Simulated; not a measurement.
# Pt2AsIn, a composed functional: a self-consistent calculation at fixed positions

Program: an electronic-structure code (development build), plane waves with its own PAW datasets. The cell is a known structure type with other elements put in, at an estimated volume. It was generated, and needn't be a real material.

## Input

Lengths are in Å, energies in eV and positions fractional. Keys for the starting density, mixing and convergence are left out.

```yaml
crystal:
  lattice:
    - [2.977058, 0.0, 0.0]
    - [0.0, 2.977058, 0.0]
    - [0.0, 0.0, 7.432378]
  atoms:
    - { symbol: Pt, position: [0.5, 0.5, 0.23] }
    - { symbol: Pt, position: [0.5, 0.5, 0.77] }
    - { symbol: As, position: [0.0, 0.0, 0.0] }
    - { symbol: In, position: [0.0, 0.0, 0.5] }
kpoints:
  mp_grid: { grid: [6, 6, 3], shift: [0.5, 0.5, 0.0] }
magnetization:
  spin_polarized: false
scf:
  occupations: { method: fermi_dirac, width: 0.0909 }
  lower_state_search: "off"
hamiltonian:
  pseudopotentials: { kind: paw }
  xc: { exchange: { b88: 0.68, rpw86: 0.32 }, correlation: lda }
basis:
  ecutwfc: 420
```

## Result

- Free energy: -35925.6100 eV per cell, -8981.4025 eV per atom (its zero depends on the PAW datasets)
- Energy extrapolated to zero smearing: -35925.5902 eV per cell
- Valence electrons: 64
- k-points at the start of the run: 12
- Spin: not polarised

Electrons near each atom are the smooth valence density's integral over a sphere (radii in Å: Pt 1.40, As 1.40, In 1.40). The spheres may overlap, only waves up to 11 Å⁻¹ are summed, and the values aren't ionic charges.

| Atom | Electrons |
|---|---|
| Pt 1 | 17.11 |
| Pt 2 | 17.11 |
| As 3 | 14.21 |
| In 4 | 11.61 |

Long-wave Fourier components of the smooth valence density, as its integral over the cell times exp(-iG·r), in electrons:

| h k l | d, Å | Re | Im |
|---|---|---|---|
| 0 0 1 | 7.432 | 6.31 | 0.00 |
| 0 0 2 | 3.716 | -4.76 | 0.00 |
| 0 1 0 | 2.977 | -4.19 | 0.00 |
| 1 0 0 | 2.977 | -4.19 | 0.00 |
| 0 0 3 | 2.478 | -3.97 | 0.00 |
| 0 1 2 | 2.323 | 29.8 | 0.00 |
| 0 1 -2 | 2.323 | 29.8 | 0.00 |
| 1 0 2 | 2.323 | 29.8 | 0.00 |
| 1 0 -2 | 2.323 | 29.8 | 0.00 |
| 1 1 0 | 2.105 | 26.6 | 0.00 |
| 1 -1 0 | 2.105 | 26.6 | 0.00 |
| 1 1 1 | 2.025 | 4.06 | 0.00 |
| 1 1 -1 | 2.025 | 4.06 | 0.00 |
| 1 -1 1 | 2.025 | 4.06 | 0.00 |

This state isn't known to be the ground state.
